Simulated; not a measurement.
# KZn4P3, a composed functional: a self-consistent calculation at fixed positions

Program: an electronic-structure code (development build), plane waves with its own PAW datasets. The cell is strained, with displaced atoms. It was generated, and needn't be a real material.

## Input

Lengths are in Å, energies in eV and positions fractional. Keys for the starting density, mixing and convergence are left out.

```yaml
crystal:
  lattice:
    - [4.157776, 0.007299, 0.001163]
    - [-2.072567, 3.606745, 0.008852]
    - [-0.000939, -2.376245, 11.697331]
  atoms:
    - { symbol: K, position: [0.443827, 0.997147, 0.508802] }
    - { symbol: Zn, position: [0.333985, 0.581132, 0.904777] }
    - { symbol: Zn, position: [0.696698, 0.392663, 0.075731] }
    - { symbol: Zn, position: [0.221332, 0.313124, 0.289348] }
    - { symbol: Zn, position: [0.873791, 0.799249, 0.732181] }
    - { symbol: P, position: [0.258951, 0.474774, 0.702199] }
    - { symbol: P, position: [0.734507, 0.488989, 0.276699] }
    - { symbol: P, position: [0.97779, 0.933924, 0.990661] }
kpoints:
  mp_grid: { grid: [3, 3, 1], shift: [0, 0, 0] }
magnetization:
  spin_polarized: false
scf:
  occupations: { method: gaussian, width: 0.0151 }
hamiltonian:
  pseudopotentials: { kind: paw }
  xc:
    exchange: pbe
    correlation: pbe
    exx: { coeff: 0.338, omega: 0.258 }
basis:
  ecutwfc: 420
```

## Result

The hybrid ran on the mesh above. Its free energy and density were then corrected to a 5×5×2 mesh, by adding the change that a PBE run showed between the two meshes.

- Free energy: -17084.6383 eV per cell, -2135.5798 eV per atom (its zero depends on the PAW datasets)
- Valence electrons: 72
- k-points at the start of the run: 5
- Spin: not polarised

Electrons near each atom are the smooth valence density's integral over a sphere (radii in Å: K 1.40, Zn 1.40, P 1.39). The spheres may overlap, only waves up to 11 Å⁻¹ are summed, and the values aren't ionic charges.

| Atom | Electrons |
|---|---|
| K 1 | 7.84 |
| Zn 2 | 11.19 |
| Zn 3 | 11.20 |
| Zn 4 | 11.60 |
| Zn 5 | 11.30 |
| P 6 | 4.67 |
| P 7 | 4.99 |
| P 8 | 4.50 |

Long-wave Fourier components of the smooth valence density, as the integral over the cell of the density times exp(-iG·r), in electrons:

| h k l | d, Å | Re | Im |
|---|---|---|---|
| 0 0 1 | 11.704 | 9.83 | 2.10 |
| 0 0 2 | 5.852 | -5.67 | 2.63 |
| 0 0 3 | 3.901 | 9.29 | 0.16 |
| 1 0 0 | 3.591 | -2.99 | -3.34 |
| 0 1 -1 | 3.590 | 7.10 | -4.67 |
| 1 -1 0 | 3.580 | 10.5 | -1.35 |
| 0 1 0 | 3.540 | -12.7 | -0.33 |
| 1 0 -1 | 3.533 | 2.14 | 1.72 |
| 1 -1 1 | 3.523 | -2.54 | 2.49 |
| 1 0 1 | 3.341 | -1.90 | 8.56 |
| 0 1 -2 | 3.333 | 8.04 | 2.40 |
| 1 -1 -1 | 3.331 | 6.40 | -2.25 |
| 0 1 1 | 3.218 | -35.1 | 5.81 |
| 1 0 -2 | 3.206 | -30.1 | 3.31 |

This state isn't known to be the ground state.
